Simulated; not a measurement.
# Os4Th2, r2SCAN: a self-consistent calculation at fixed positions

Program: an electronic-structure code (development build), plane waves with its own PAW datasets. The cell matches entry 1523003 of the Crystallography Open Database, at 1.032 times its volume per atom.

## Input

Lengths are in Å, energies in eV and positions fractional. Keys for the starting density, mixing and convergence are left out.

```yaml
crystal:
  lattice:
    - [0.0, 3.898025, 3.898025]
    - [3.898025, 0.0, 3.898025]
    - [3.898025, 3.898025, 0.0]
  atoms:
    - { symbol: Os, position: [0.625, 0.625, 0.625] }
    - { symbol: Os, position: [0.125, 0.625, 0.625] }
    - { symbol: Os, position: [0.625, 0.625, 0.125] }
    - { symbol: Os, position: [0.625, 0.125, 0.625] }
    - { symbol: Th, position: [0.0, 0.0, 0.0] }
    - { symbol: Th, position: [0.25, 0.25, 0.25] }
kpoints:
  mp_grid: { grid: [4, 4, 4], shift: [0.0, 0.0, 0.0] }
magnetization:
  spin_polarized: false
scf:
  occupations: { method: fermi_dirac, width: 0.0139 }
  lower_state_search: "off"
hamiltonian:
  pseudopotentials: { kind: paw }
  xc: r2scan
basis:
  ecutwfc: 500
```

## Result

- Free energy: -72080.9925 eV per cell, -12013.4988 eV per atom (its zero depends on the PAW datasets)
- Energy extrapolated to zero smearing: -72080.9903 eV per cell
- Valence electrons: 88
- k-points at the start of the run: 8
- Spin: not polarised

Electrons near each atom are the smooth valence density's integral over a sphere (radii in Å: Os 1.40, Th 1.40). The spheres may overlap, only waves up to 11 Å⁻¹ are summed, and the values aren't ionic charges.

| Atom | Electrons |
|---|---|
| Os 1 | 14.91 |
| Os 2 | 14.91 |
| Os 3 | 14.91 |
| Os 4 | 14.91 |
| Th 5 | 8.65 |
| Th 6 | 8.65 |

Long-wave Fourier components of the smooth valence density, as its integral over the cell times exp(-iG·r), in electrons:

| h k l | d, Å | Re | Im |
|---|---|---|---|
| 0 1 0 | 4.501 | -10.4 | 10.4 |
| 1 0 0 | 4.501 | -10.4 | 10.4 |
| 1 1 1 | 4.501 | -10.4 | -10.4 |
| 0 0 1 | 4.501 | -10.4 | 10.4 |
| 1 2 1 | 2.756 | 6.08 | 0.00 |
| 1 -1 0 | 2.756 | 6.08 | 0.00 |
| 2 1 1 | 2.756 | 6.08 | 0.00 |
| 0 1 -1 | 2.756 | 6.08 | 0.00 |
| 1 0 -1 | 2.756 | 6.08 | 0.00 |
| 1 1 2 | 2.756 | 6.08 | 0.00 |
| 1 2 0 | 2.351 | 11.5 | 11.5 |
| 2 1 0 | 2.351 | 11.5 | 11.5 |
| 2 2 1 | 2.351 | 11.5 | -11.5 |
| 0 2 1 | 2.351 | 11.5 | 11.5 |

This state isn't known to be the ground state.
